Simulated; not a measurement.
# C2ClH3, r2SCAN50: a self-consistent calculation at fixed positions

Program: an electronic-structure code (development build), plane waves with its own PAW datasets. The system is an isolated atom, molecule or cluster in a periodic box.

## Input

Lengths are in Å, energies in eV and positions fractional. Keys for the starting density, mixing and convergence are left out.

```yaml
crystal:
  lattice:
    - [10.301799, 0.0, 0.0]
    - [0.0, 9.875902, 0.0]
    - [0.0, 0.0, 11.026321]
  atoms:
    - { symbol: C, position: [0.531043819, 0.584322141, 0.442557882], spin: -1.0 }
    - { symbol: C, position: [0.536579562, 0.513181609, 0.577984727], spin: 1.0 }
    - { symbol: Cl, position: [0.389096191, 0.523681216, 0.377246648] }
    - { symbol: H, position: [0.610903809, 0.545417537, 0.392918551] }
    - { symbol: H, position: [0.453364773, 0.56253774, 0.622753352] }
    - { symbol: H, position: [0.547865668, 0.415677859, 0.567417844] }
kpoints:
  mp_grid: { grid: [1, 1, 1], shift: [0, 0, 0] }
magnetization:
  spin_polarized: true
scf:
  occupations: { method: gaussian, width: 0.0203 }
hamiltonian:
  pseudopotentials: { kind: paw }
  xc: r2scan50
basis:
  ecutwfc: 500
```

## Result

- Free energy: -1630.3798 eV per cell, -271.7300 eV per atom (its zero depends on the PAW datasets)
- Valence electrons: 18
- k-points at the start of the run: 1
- Spin: collinear
- Total spin moment of the cell: about 0.0 μB

Electrons near each atom are the smooth valence density's integral over a sphere (radii in Å: C 1.06, Cl 1.28, H 0.66). The spheres may overlap, only waves up to 11 Å⁻¹ are summed, and the values aren't ionic charges. The spin moments are the program's own, from other spheres that don't overlap.

| Atom | Electrons | Spin moment, μB |
|---|---|---|
| C 1 | 4.05 | -0.18 |
| C 2 | 4.19 | 0.14 |
| Cl 3 | 6.39 | -0.01 |
| H 4 | 0.92 | -0.01 |
| H 5 | 0.86 | -0.01 |
| H 6 | 1.02 | -0.01 |

Long-wave Fourier components of the smooth valence density, as its integral over the cell times exp(-iG·r), in electrons:

| h k l | d, Å | Re | Im |
|---|---|---|---|
| 0 0 1 | 11.026 | -14.0 | -3.73 |
| 1 0 0 | 10.302 | -15.1 | -2.08 |
| 0 1 0 | 9.876 | -16.1 | 3.40 |
| 1 0 1 | 7.528 | 9.29 | 3.45 |
| 1 0 -1 | 7.528 | 14.5 | -1.41 |
| 0 1 1 | 7.356 | 13.8 | 0.60 |
| 0 1 -1 | 7.356 | 11.3 | -6.00 |
| 1 1 0 | 7.129 | 13.7 | -0.90 |
| 1 -1 0 | 7.129 | 13.3 | 4.88 |
| 1 1 1 | 5.987 | -9.25 | -0.91 |
| 1 1 -1 | 5.987 | -12.1 | 3.55 |
| 1 -1 1 | 5.987 | -7.12 | -5.33 |
| 1 -1 -1 | 5.987 | -14.0 | -1.35 |
| 0 0 2 | 5.513 | 5.33 | 4.39 |

This state isn't known to be the ground state.
